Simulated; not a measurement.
# NaLuSe2, PBE: a self-consistent calculation at fixed positions

Program: an electronic-structure code (development build), plane waves with its own PAW datasets. The cell is a known structure type with other elements put in, at an estimated volume. It was generated, and needn't be a real material.

## Input

Lengths are in Å, energies in eV and positions fractional. Keys for the starting density, mixing and convergence are left out.

```yaml
crystal:
  lattice:
    - [2.068834, 3.583323, 0.0]
    - [-2.068834, 3.583323, 0.0]
    - [0.0, -2.388879, 7.062021]
  atoms:
    - { symbol: Na, position: [0.0, 0.0, 0.0] }
    - { symbol: Lu, position: [0.5, 0.5, 0.5] }
    - { symbol: Se, position: [0.24238, 0.24238, 0.72714] }
    - { symbol: Se, position: [0.75762, 0.75762, 0.27286] }
kpoints:
  mp_grid: { grid: [5, 5, 3], shift: [0.5, 0.5, 0.5] }
magnetization:
  spin_polarized: false
scf:
  occupations: { method: fermi_dirac }
  lower_state_search: "off"
hamiltonian:
  pseudopotentials: { kind: paw }
  xc: pbe
basis:
  ecutwfc: 420
```

## Result

- Free energy: -27163.6119 eV per cell, -6790.9030 eV per atom (its zero depends on the PAW datasets)
- Energy extrapolated to zero smearing: -27163.6119 eV per cell
- Valence electrons: 66
- k-points at the start of the run: 24
- Spin: not polarised

Electrons near each atom are the smooth valence density's integral over a sphere (radii in Å: Na 1.40, Lu 1.40, Se 1.40). The spheres may overlap, only waves up to 11 Å⁻¹ are summed, and the values aren't ionic charges.

| Atom | Electrons |
|---|---|
| Na 1 | 8.24 |
| Lu 2 | 22.74 |
| Se 3 | 15.09 |
| Se 4 | 15.09 |

Long-wave Fourier components of the smooth valence density, as its integral over the cell times exp(-iG·r), in electrons:

| h k l | d, Å | Re | Im |
|---|---|---|---|
| 0 0 1 | 7.062 | -18.8 | 0.00 |
| 0 1 0 | 3.533 | -10.4 | 0.00 |
| 1 0 0 | 3.533 | -10.4 | 0.00 |
| 1 1 -1 | 3.533 | -10.4 | 0.00 |
| 0 0 2 | 3.531 | 2.57 | 0.00 |
| 0 1 -1 | 3.394 | 1.74 | 0.00 |
| 1 0 -1 | 3.394 | 1.74 | 0.00 |
| 1 1 0 | 3.394 | 1.74 | 0.00 |
| 0 1 1 | 2.968 | 45.0 | 0.00 |
| 1 0 1 | 2.968 | 45.0 | 0.00 |
| 1 1 -2 | 2.968 | 45.0 | 0.00 |
| 0 1 -2 | 2.736 | -4.93 | 0.00 |
| 1 0 -2 | 2.736 | -4.93 | 0.00 |
| 1 1 1 | 2.736 | -4.94 | 0.00 |

This state isn't known to be the ground state.
